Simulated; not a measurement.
# W2Mg2, PBE: a self-consistent calculation at fixed positions

Program: an electronic-structure code (development build), plane waves with its own PAW datasets. The cell is strained, with displaced atoms. It was generated, and needn't be a real material.

## Input

Lengths are in Å, energies in eV and positions fractional. Keys for the starting density, mixing and convergence are left out.

```yaml
crystal:
  lattice:
    - [4.640165, -0.058303, -0.007705]
    - [-0.070512, 5.530887, 0.033733]
    - [0.019999, 0.028969, 4.866572]
  atoms:
    - { symbol: W, position: [0.004358, 0.190589, 0.253678] }
    - { symbol: W, position: [0.00296, 0.833383, 0.731139] }
    - { symbol: Mg, position: [0.497627, 0.670312, 0.243525] }
    - { symbol: Mg, position: [0.485456, 0.328186, 0.742012] }
kpoints:
  mp_grid: { grid: [4, 3, 4], shift: [0.5, 0.5, 0.0] }
magnetization:
  spin_polarized: false
scf:
  occupations: { method: gaussian, width: 0.0416 }
  lower_state_search: "off"
hamiltonian:
  pseudopotentials: { kind: paw }
  xc: pbe
basis:
  ecutwfc: 420
```

## Result

- Free energy: -24608.0835 eV per cell, -6152.0209 eV per atom (its zero depends on the PAW datasets)
- Energy extrapolated to zero smearing: -24608.0808 eV per cell
- Valence electrons: 48
- k-points at the start of the run: 24
- Spin: not polarised

Electrons near each atom are the smooth valence density's integral over a sphere (radii in Å: W 1.40, Mg 1.40). The spheres may overlap, only waves up to 11 Å⁻¹ are summed, and the values aren't ionic charges.

| Atom | Electrons |
|---|---|
| W 1 | 11.77 |
| W 2 | 11.76 |
| Mg 3 | 8.67 |
| Mg 4 | 8.68 |

Long-wave Fourier components of the smooth valence density, as its integral over the cell times exp(-iG·r), in electrons:

| h k l | d, Å | Re | Im |
|---|---|---|---|
| 0 1 0 | 5.529 | 1.61 | -0.79 |
| 0 0 1 | 4.866 | -1.63 | -0.08 |
| 1 0 0 | 4.639 | 4.24 | -1.38 |
| 0 1 1 | 3.675 | -2.76 | 1.14 |
| 0 1 -1 | 3.631 | 1.55 | -1.31 |
| 1 -1 0 | 3.599 | 15.4 | 0.78 |
| 1 1 0 | 3.510 | 14.0 | -0.33 |
| 1 0 1 | 3.362 | -0.62 | 0.03 |
| 1 0 -1 | 3.353 | -1.58 | 0.08 |
| 1 -1 -1 | 2.902 | -24.6 | -0.09 |
| 1 -1 1 | 2.886 | 23.5 | 2.28 |
| 1 1 1 | 2.860 | -24.8 | -0.64 |
| 1 1 -1 | 2.834 | 23.7 | -1.53 |
| 0 2 0 | 2.765 | -15.2 | 1.12 |

This state isn't known to be the ground state.
